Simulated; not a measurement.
# S, a composed functional: a self-consistent calculation at fixed positions

Program: an electronic-structure code (development build), plane waves with its own PAW datasets. The system is an isolated atom, molecule or cluster in a periodic box.

## Input

Lengths are in Å, energies in eV and positions fractional. Keys for the starting density, mixing and convergence are left out.

```yaml
crystal:
  lattice:
    - [8.790713, 0.0, 0.0]
    - [0.0, 8.790713, 0.0]
    - [0.0, 0.0, 8.790713]
  atoms:
    - { symbol: S, position: [0.5, 0.5, 0.5], spin: 2.0 }
kpoints:
  mp_grid: { grid: [1, 1, 1], shift: [0, 0, 0] }
magnetization:
  spin_polarized: true
scf:
  occupations: { method: fermi_dirac, width: 0.0541 }
hamiltonian:
  pseudopotentials: { kind: paw }
  xc:
    exchange: pbe
    correlation: pbe
    exx: { coeff: 0.48, omega: 0.122 }
basis:
  ecutwfc: 420
```

## Result

- Free energy: -900.3272 eV per cell, -900.3272 eV per atom (its zero depends on the PAW datasets)
- Energy extrapolated to zero smearing: -900.3272 eV per cell
- Valence electrons: 6
- k-points at the start of the run: 1
- Spin: collinear
- Total spin moment of the cell: about 2.0 μB

Electrons near each atom are the smooth valence density's integral over a sphere (radii in Å: S 1.32). The spheres may overlap, only waves up to 11 Å⁻¹ are summed, and the values aren't ionic charges. The spin moments are the program's own, from other spheres that don't overlap.

| Atom | Electrons | Spin moment, μB |
|---|---|---|
| S 1 | 4.72 | 2.00 |

Long-wave Fourier components of the smooth valence density, as its integral over the cell times exp(-iG·r), in electrons:

| h k l | d, Å | Re | Im |
|---|---|---|---|
| 0 0 1 | 8.791 | -5.40 | 0.00 |
| 0 1 0 | 8.791 | -5.38 | 0.00 |
| 1 0 0 | 8.791 | -5.42 | 0.00 |
| 0 1 1 | 6.216 | 4.94 | 0.00 |
| 0 1 -1 | 6.216 | 4.75 | 0.00 |
| 1 0 1 | 6.216 | 4.94 | 0.00 |
| 1 0 -1 | 6.216 | 4.83 | 0.00 |
| 1 1 0 | 6.216 | 4.79 | 0.00 |
| 1 -1 0 | 6.216 | 4.93 | 0.00 |
| 1 1 1 | 5.075 | -4.46 | 0.00 |
| 1 1 -1 | 5.075 | -4.19 | 0.00 |
| 1 -1 1 | 5.075 | -4.42 | 0.00 |
| 1 -1 -1 | 5.075 | -4.48 | 0.00 |
| 0 0 2 | 4.395 | 3.96 | 0.00 |

This state isn't known to be the ground state.
